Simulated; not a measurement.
# S2NOC2H4, a composed functional: a self-consistent calculation at fixed positions

Program: an electronic-structure code (development build), plane waves with its own PAW datasets. The system is an isolated atom, molecule or cluster in a periodic box.

## Input

Lengths are in Å, energies in eV and positions fractional. Keys for the starting density, mixing and convergence are left out.

```yaml
crystal:
  lattice:
    - [12.678096, 0.0, 0.0]
    - [0.0, 11.155439, 0.0]
    - [0.0, 0.0, 11.267376]
  atoms:
    - { symbol: S, position: [0.350986792, 0.410883582, 0.603941308], spin: 0.0 }
    - { symbol: S, position: [0.51777385, 0.390817257, 0.611767775], spin: 0.0 }
    - { symbol: "N", position: [0.3600788, 0.55597639, 0.540773788], spin: 0.0 }
    - { symbol: O, position: [0.445880796, 0.609182743, 0.585267708], spin: 0.0 }
    - { symbol: C, position: [0.541404072, 0.54431201, 0.566501277], spin: 0.0 }
    - { symbol: C, position: [0.569988064, 0.546850394, 0.434336182], spin: 1.0 }
    - { symbol: H, position: [0.369879458, 0.543682361, 0.451659702], spin: 0.0 }
    - { symbol: H, position: [0.603757158, 0.579394127, 0.617348538], spin: 0.0 }
    - { symbol: H, position: [0.516855249, 0.494331647, 0.382651462], spin: 0.0 }
    - { symbol: H, position: [0.649013208, 0.511592657, 0.423734265], spin: 0.0 }
kpoints:
  mp_grid: { grid: [1, 1, 1], shift: [0, 0, 0] }
magnetization:
  spin_polarized: true
scf:
  occupations: { method: fermi_dirac }
hamiltonian:
  pseudopotentials: { kind: paw }
  xc: { exchange: pbe, correlation: pbe, exx: { coeff: 0.191 } }
basis:
  ecutwfc: 420
```

## Result

- Free energy: -3316.8376 eV per cell, -331.6838 eV per atom (its zero depends on the PAW datasets)
- Valence electrons: 35
- k-points at the start of the run: 1
- Spin: collinear
- Total spin moment of the cell: about 1.0 μB

Electrons near each atom are the smooth valence density's integral over a sphere (radii in Å: S 1.32, N 1.02, O 0.95, C 1.06, H 0.66). The spheres may overlap, only waves up to 11 Å⁻¹ are summed, and the values aren't ionic charges. The spin moments are the program's own, from other spheres that don't overlap.

| Atom | Electrons | Spin moment, μB |
|---|---|---|
| S 1 | 5.55 | 0.00 |
| S 2 | 5.55 | 0.05 |
| N 3 | 5.54 | 0.00 |
| O 4 | 6.05 | 0.01 |
| C 5 | 4.71 | 0.00 |
| C 6 | 4.28 | 0.16 |
| H 7 | 0.97 | 0.00 |
| H 8 | 0.93 | 0.00 |
| H 9 | 0.90 | 0.00 |
| H 10 | 0.88 | 0.00 |

Long-wave Fourier components of the smooth valence density, as its integral over the cell times exp(-iG·r), in electrons:

| h k l | d, Å | Re | Im |
|---|---|---|---|
| 1 0 0 | 12.678 | -28.0 | -6.37 |
| 0 0 1 | 11.267 | -28.7 | 10.7 |
| 0 1 0 | 11.155 | -29.1 | 1.76 |
| 1 0 1 | 8.422 | 27.2 | -3.14 |
| 1 0 -1 | 8.422 | 18.5 | 13.9 |
| 1 1 0 | 8.375 | 22.9 | 3.12 |
| 1 -1 0 | 8.375 | 23.4 | 6.92 |
| 0 1 1 | 7.927 | 25.4 | -10.5 |
| 0 1 -1 | 7.927 | 22.6 | 5.68 |
| 1 1 1 | 6.721 | -23.6 | 4.25 |
| 1 1 -1 | 6.721 | -14.7 | -8.13 |
| 1 -1 1 | 6.721 | -21.7 | 0.01 |
| 1 -1 -1 | 6.721 | -16.2 | -13.1 |
| 2 0 0 | 6.339 | 13.0 | 6.06 |

This state isn't known to be the ground state.
